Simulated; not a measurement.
# Na2Sc2Te4, a composed functional: a self-consistent calculation at fixed positions

Program: an electronic-structure code (development build), plane waves with its own PAW datasets. The cell is strained, with displaced atoms. It was generated, and needn't be a real material.

## Input

Lengths are in Å, energies in eV and positions fractional. Keys for the starting density, mixing and convergence are left out.

```yaml
crystal:
  lattice:
    - [6.523007, 3.676867, -0.066503]
    - [-2.156313, 3.645651, 0.076338]
    - [-2.292399, 1.293484, 7.362211]
  atoms:
    - { symbol: Na, position: [0.996919, 0.050921, 0.956984] }
    - { symbol: Na, position: [0.484063, 0.456816, 0.034525] }
    - { symbol: Sc, position: [0.211479, 0.243566, 0.497476] }
    - { symbol: Sc, position: [0.764381, 0.851126, 0.481375] }
    - { symbol: Te, position: [0.100914, 0.565721, 0.749383] }
    - { symbol: Te, position: [0.620858, 0.058752, 0.751202] }
    - { symbol: Te, position: [0.400017, 0.869739, 0.234709] }
    - { symbol: Te, position: [0.859617, 0.360666, 0.314732] }
kpoints:
  mp_grid: { grid: [3, 5, 3], shift: [0.5, 0.5, 0.5] }
magnetization:
  spin_polarized: false
scf:
  occupations: { method: cold, width: 0.0943 }
  lower_state_search: "off"
hamiltonian:
  pseudopotentials: { kind: paw }
  xc: { exchange: r2scan, correlation: pbe }
basis:
  ecutwfc: 500
```

## Result

- Free energy: -35244.1191 eV per cell, -4405.5149 eV per atom (its zero depends on the PAW datasets)
- Energy extrapolated to zero smearing: -35244.1191 eV per cell
- Valence electrons: 104
- k-points at the start of the run: 23
- Spin: not polarised

Electrons near each atom are the smooth valence density's integral over a sphere (radii in Å: Na 1.40, Sc 1.40, Te 1.40). The spheres may overlap, only waves up to 11 Å⁻¹ are summed, and the values aren't ionic charges.

| Atom | Electrons |
|---|---|
| Na 1 | 8.39 |
| Na 2 | 8.39 |
| Sc 3 | 9.20 |
| Sc 4 | 9.67 |
| Te 5 | 14.28 |
| Te 6 | 14.17 |
| Te 7 | 14.22 |
| Te 8 | 14.48 |

Long-wave Fourier components of the smooth valence density, as its integral over the cell times exp(-iG·r), in electrons:

| h k l | d, Å | Re | Im |
|---|---|---|---|
| 1 0 0 | 7.357 | 1.72 | 3.69 |
| 0 0 1 | 7.309 | -7.37 | 0.51 |
| 1 0 -1 | 5.744 | -8.64 | -13.6 |
| 1 0 1 | 4.763 | -6.27 | 2.05 |
| 0 1 1 | 4.106 | -0.64 | 3.65 |
| 0 1 0 | 4.027 | 5.51 | -5.69 |
| 1 -1 -1 | 3.689 | 8.53 | -3.31 |
| 2 0 0 | 3.679 | 5.83 | -0.52 |
| 0 0 2 | 3.654 | -13.7 | 8.55 |
| 1 1 0 | 3.590 | -8.14 | 1.01 |
| 2 0 -1 | 3.561 | -13.7 | -3.27 |
| 1 0 -2 | 3.545 | 14.3 | -14.2 |
| 1 1 1 | 3.489 | -13.6 | -8.38 |
| 1 -1 0 | 3.477 | -15.0 | 14.6 |

This state isn't known to be the ground state.
